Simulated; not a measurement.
# TaGa3, r2SCAN: a self-consistent calculation at fixed positions

Program: an electronic-structure code (development build), plane waves with its own PAW datasets. The cell matches entry 1561490 of the Crystallography Open Database, at 1.015 times its volume per atom.

## Input

Lengths are in Å, energies in eV and positions fractional. Keys for the starting density, mixing and convergence are left out.

```yaml
crystal:
  lattice:
    - [-1.89401699, 1.89401699, 4.38500481]
    - [1.89401699, -1.89401699, 4.38500481]
    - [1.89401699, 1.89401699, -4.38500481]
  atoms:
    - { symbol: Ta, position: [0.0, 0.0, 0.0] }
    - { symbol: Ga, position: [0.5, 0.5, 0.0] }
    - { symbol: Ga, position: [0.25, 0.75, 0.5] }
    - { symbol: Ga, position: [0.75, 0.25, 0.5] }
kpoints:
  mp_grid: { grid: [5, 5, 7], shift: [0.5, 0.5, 0.5] }
magnetization:
  spin_polarized: false
scf:
  occupations: { method: cold, width: 0.1546 }
  lower_state_search: "off"
hamiltonian:
  pseudopotentials: { kind: paw }
  xc: r2scan
basis:
  ecutwfc: 500
```

## Result

- Free energy: -21315.9337 eV per cell, -5328.9834 eV per atom (its zero depends on the PAW datasets)
- Energy extrapolated to zero smearing: -21315.9340 eV per cell
- Valence electrons: 52
- k-points at the start of the run: 54
- Spin: not polarised

Electrons near each atom are the smooth valence density's integral over a sphere (radii in Å: Ta 1.40, Ga 1.40). The spheres may overlap, only waves up to 11 Å⁻¹ are summed, and the values aren't ionic charges.

| Atom | Electrons |
|---|---|
| Ta 1 | 11.26 |
| Ga 2 | 12.31 |
| Ga 3 | 12.24 |
| Ga 4 | 12.24 |

Long-wave Fourier components of the smooth valence density, as its integral over the cell times exp(-iG·r), in electrons:

| h k l | d, Å | Re | Im |
|---|---|---|---|
| 1 1 -1 | 4.385 | -1.52 | 0.00 |
| 0 1 0 | 3.478 | -2.07 | 0.00 |
| 0 1 -1 | 3.478 | -2.07 | 0.00 |
| 1 0 0 | 3.478 | -2.07 | 0.00 |
| 1 0 -1 | 3.478 | -2.07 | 0.00 |
| 0 0 1 | 2.679 | -2.85 | 0.00 |
| 1 -1 0 | 2.679 | -2.86 | 0.00 |
| 1 2 -2 | 2.314 | -3.34 | 0.00 |
| 1 2 -1 | 2.314 | -3.34 | 0.00 |
| 2 1 -2 | 2.314 | -3.34 | 0.00 |
| 2 1 -1 | 2.314 | -3.34 | 0.00 |
| 0 2 -1 | 2.286 | 27.3 | 0.00 |
| 1 1 0 | 2.286 | 27.4 | 0.00 |
| 1 1 -2 | 2.286 | 27.4 | 0.00 |

This state isn't known to be the ground state.
